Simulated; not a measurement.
# AgLi2Pb, PBE0: a self-consistent calculation at fixed positions

Program: an electronic-structure code (development build), plane waves with its own PAW datasets. The cell matches entry 1509444 of the Crystallography Open Database, at 1.025 times its volume per atom.

## Input

Lengths are in Å, energies in eV and positions fractional. Keys for the starting density, mixing and convergence are left out.

```yaml
crystal:
  lattice:
    - [0.0, 3.366959, 3.366959]
    - [3.366959, 0.0, 3.366959]
    - [3.366959, 3.366959, 0.0]
  atoms:
    - { symbol: Ag, position: [0.75, 0.75, 0.75] }
    - { symbol: Li, position: [0.25, 0.25, 0.25] }
    - { symbol: Pb, position: [0.0, 0.0, 0.0] }
    - { symbol: Li, position: [0.5, 0.5, 0.5] }
kpoints:
  mp_grid: { grid: [3, 3, 3], shift: [0, 0, 0] }
magnetization:
  spin_polarized: false
scf:
  occupations: { method: fermi_dirac }
hamiltonian:
  pseudopotentials: { kind: paw }
  xc: pbe0
basis:
  ecutwfc: 420
```

## Result

The hybrid ran on the mesh above. Its free energy and density were then corrected to a 5×5×5 mesh, by adding the change that a PBE run showed between the two meshes.

- Free energy: -19910.9654 eV per cell, -4977.7414 eV per atom (its zero depends on the PAW datasets)
- Valence electrons: 39
- k-points at the start of the run: 4
- Spin: not polarised

Electrons near each atom are the smooth valence density's integral over a sphere (radii in Å: Ag 1.40, Li 1.40, Pb 1.40). The spheres may overlap, only waves up to 11 Å⁻¹ are summed, and the values aren't ionic charges.

| Atom | Electrons |
|---|---|
| Ag 1 | 18.10 |
| Li 2 | 2.63 |
| Pb 3 | 12.11 |
| Li 4 | 2.57 |

Long-wave Fourier components of the smooth valence density, as the integral over the cell of the density times exp(-iG·r), in electrons:

| h k l | d, Å | Re | Im |
|---|---|---|---|
| 0 0 1 | 3.888 | 7.31 | 12.7 |
| 0 1 0 | 3.888 | 7.31 | 12.7 |
| 1 0 0 | 3.888 | 7.31 | 12.7 |
| 1 1 1 | 3.888 | 7.31 | -12.7 |
| 0 1 1 | 3.367 | -5.28 | 0.00 |
| 1 0 1 | 3.367 | -5.28 | 0.00 |
| 1 1 0 | 3.367 | -5.28 | 0.00 |
| 0 1 -1 | 2.381 | 19.1 | 0.00 |
| 1 0 -1 | 2.381 | 19.1 | 0.00 |
| 1 1 2 | 2.381 | 19.1 | 0.00 |
| 1 -1 0 | 2.381 | 19.1 | 0.00 |
| 1 2 1 | 2.381 | 19.1 | 0.00 |
| 2 1 1 | 2.381 | 19.1 | 0.00 |
| 0 1 2 | 2.030 | 2.85 | -7.03 |

This state isn't known to be the ground state.
